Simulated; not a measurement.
# Se2O8K4, PBE: a self-consistent calculation at fixed positions

Program: an electronic-structure code (development build), plane waves with its own PAW datasets. The cell is a known structure type with other elements put in, then strained and with its atoms displaced. It was generated, and needn't be a real material.

## Input

Lengths are in Å, energies in eV and positions fractional. Keys for the starting density, mixing and convergence are left out.

```yaml
crystal:
  lattice:
    - [-3.303685, -0.007387, 5.575346]
    - [3.316311, 0.025374, 5.582923]
    - [3.343812, 6.930321, 0.014929]
  atoms:
    - { symbol: Se, position: [0.12456, 0.140912, 0.248595] }
    - { symbol: Se, position: [0.851826, 0.885757, 0.739594] }
    - { symbol: O, position: [0.309795, 0.141894, 0.101982] }
    - { symbol: O, position: [0.131758, 0.320326, 0.404696] }
    - { symbol: O, position: [0.249879, 0.810785, 0.393156] }
    - { symbol: O, position: [0.799848, 0.253563, 0.097207] }
    - { symbol: O, position: [0.694619, 0.867936, 0.895456] }
    - { symbol: O, position: [0.852751, 0.709207, 0.593416] }
    - { symbol: O, position: [0.738005, 0.201653, 0.605577] }
    - { symbol: O, position: [0.196189, 0.7471, 0.898123] }
    - { symbol: K, position: [0.439965, 0.426854, 0.261408] }
    - { symbol: K, position: [0.797299, 0.813167, 0.245014] }
    - { symbol: K, position: [0.564266, 0.552875, 0.747281] }
    - { symbol: K, position: [0.194025, 0.181013, 0.752183] }
kpoints:
  mp_grid: { grid: [4, 4, 3], shift: [0.0, 0.5, 0.5] }
magnetization:
  spin_polarized: false
scf:
  occupations: { method: fermi_dirac }
  lower_state_search: "off"
hamiltonian:
  pseudopotentials: { kind: paw }
  xc: pbe
basis:
  ecutwfc: 420
```

## Result

- Free energy: -21625.7970 eV per cell, -1544.6998 eV per atom (its zero depends on the PAW datasets)
- Energy extrapolated to zero smearing: -21625.7969 eV per cell
- Valence electrons: 116
- k-points at the start of the run: 24
- Spin: not polarised

Electrons near each atom are the smooth valence density's integral over a sphere (radii in Å: Se 1.40, O 0.95, K 1.40). The spheres may overlap, only waves up to 11 Å⁻¹ are summed, and the values aren't ionic charges.

| Atom | Electrons |
|---|---|
| Se 1 | 16.01 |
| Se 2 | 16.42 |
| O 3 | 5.57 |
| O 4 | 5.55 |
| O 5 | 5.57 |
| O 6 | 5.56 |
| O 7 | 5.64 |
| O 8 | 5.61 |
| O 9 | 5.65 |
| O 10 | 5.52 |
| K 11 | 7.89 |
| K 12 | 7.91 |
| K 13 | 7.89 |
| K 14 | 7.90 |

Long-wave Fourier components of the smooth valence density, as its integral over the cell times exp(-iG·r), in electrons:

| h k l | d, Å | Re | Im |
|---|---|---|---|
| 0 0 1 | 6.914 | -1.19 | 0.11 |
| 1 1 0 | 5.579 | -2.86 | 1.10 |
| 0 1 1 | 5.288 | -16.8 | 1.12 |
| 1 0 -1 | 5.273 | 18.4 | 0.67 |
| 0 1 0 | 5.250 | 18.3 | -2.25 |
| 1 0 0 | 5.247 | 15.3 | 1.97 |
| 1 1 1 | 4.349 | -15.5 | 0.28 |
| 1 1 -1 | 4.335 | 15.8 | -2.47 |
| 0 1 2 | 3.602 | -24.2 | -0.41 |
| 1 0 -2 | 3.593 | -24.3 | -0.18 |
| 1 0 1 | 3.569 | -26.1 | -1.95 |
| 0 1 -1 | 3.566 | 25.2 | -2.46 |
| 0 0 2 | 3.457 | -33.8 | -1.04 |
| 1 -1 -1 | 3.310 | -0.54 | -0.31 |

This state isn't known to be the ground state.
